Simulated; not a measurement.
# ZnCl, a composed functional: a self-consistent calculation at fixed positions

Program: an electronic-structure code (development build), plane waves with its own PAW datasets. The cell is a known structure type with other elements put in, at an estimated volume, with no exact symmetry. It was generated, and needn't be a real material.

## Input

Lengths are in Å, energies in eV and positions fractional. Keys for the starting density, mixing and convergence are left out.

```yaml
crystal:
  lattice:
    - [3.50991971, 0.02726922, -0.01753278]
    - [0.02726922, 3.52351536, -0.02146392]
    - [-0.01753278, -0.02146392, 3.51852926]
  atoms:
    - { symbol: Zn, position: [0.483876, 0.520158, 0.482296] }
    - { symbol: Cl, position: [0.014496, 0.01113, 0.99688] }
kpoints:
  mp_grid: { grid: [5, 5, 5], shift: [0.0, 0.0, 0.0] }
magnetization:
  spin_polarized: false
scf:
  occupations: { method: gaussian, width: 0.0665 }
  lower_state_search: "off"
hamiltonian:
  pseudopotentials: { kind: paw }
  xc:
    exchange: { pbe: { weight: 1.0, kappa: 0.766, mu: 0.2051 } }
    correlation: { pbe: { weight: 1.0, beta: 0.0382 } }
basis:
  ecutwfc: 420
```

## Result

- Free energy: -4401.0652 eV per cell, -2200.5326 eV per atom (its zero depends on the PAW datasets)
- Energy extrapolated to zero smearing: -4401.0640 eV per cell
- Valence electrons: 19
- k-points at the start of the run: 63
- Spin: not polarised

Electrons near each atom are the smooth valence density's integral over a sphere (radii in Å: Zn 1.40, Cl 1.28). The spheres may overlap, only waves up to 11 Å⁻¹ are summed, and the values aren't ionic charges.

| Atom | Electrons |
|---|---|
| Zn 1 | 10.72 |
| Cl 2 | 6.11 |

Long-wave Fourier components of the smooth valence density, as its integral over the cell times exp(-iG·r), in electrons:

| h k l | d, Å | Re | Im |
|---|---|---|---|
| 0 1 0 | 3.523 | -4.75 | 0.85 |
| 0 0 1 | 3.518 | -4.75 | -0.92 |
| 1 0 0 | 3.510 | -4.78 | -1.30 |
| 1 1 0 | 2.506 | 10.1 | -0.60 |
| 0 1 -1 | 2.505 | 9.88 | -2.01 |
| 1 0 -1 | 2.497 | 10.1 | -0.36 |
| 0 1 1 | 2.474 | 9.98 | -0.24 |
| 1 0 1 | 2.473 | 9.80 | 1.40 |
| 1 -1 0 | 2.467 | 9.76 | 1.63 |
| 1 1 -1 | 2.056 | -5.07 | 0.63 |
| 1 1 1 | 2.026 | -5.09 | -0.76 |
| 1 -1 1 | 2.022 | -4.73 | -2.17 |
| 1 -1 -1 | 2.019 | -5.05 | -0.81 |
| 0 2 0 | 1.762 | 6.37 | -1.56 |

This state isn't known to be the ground state.
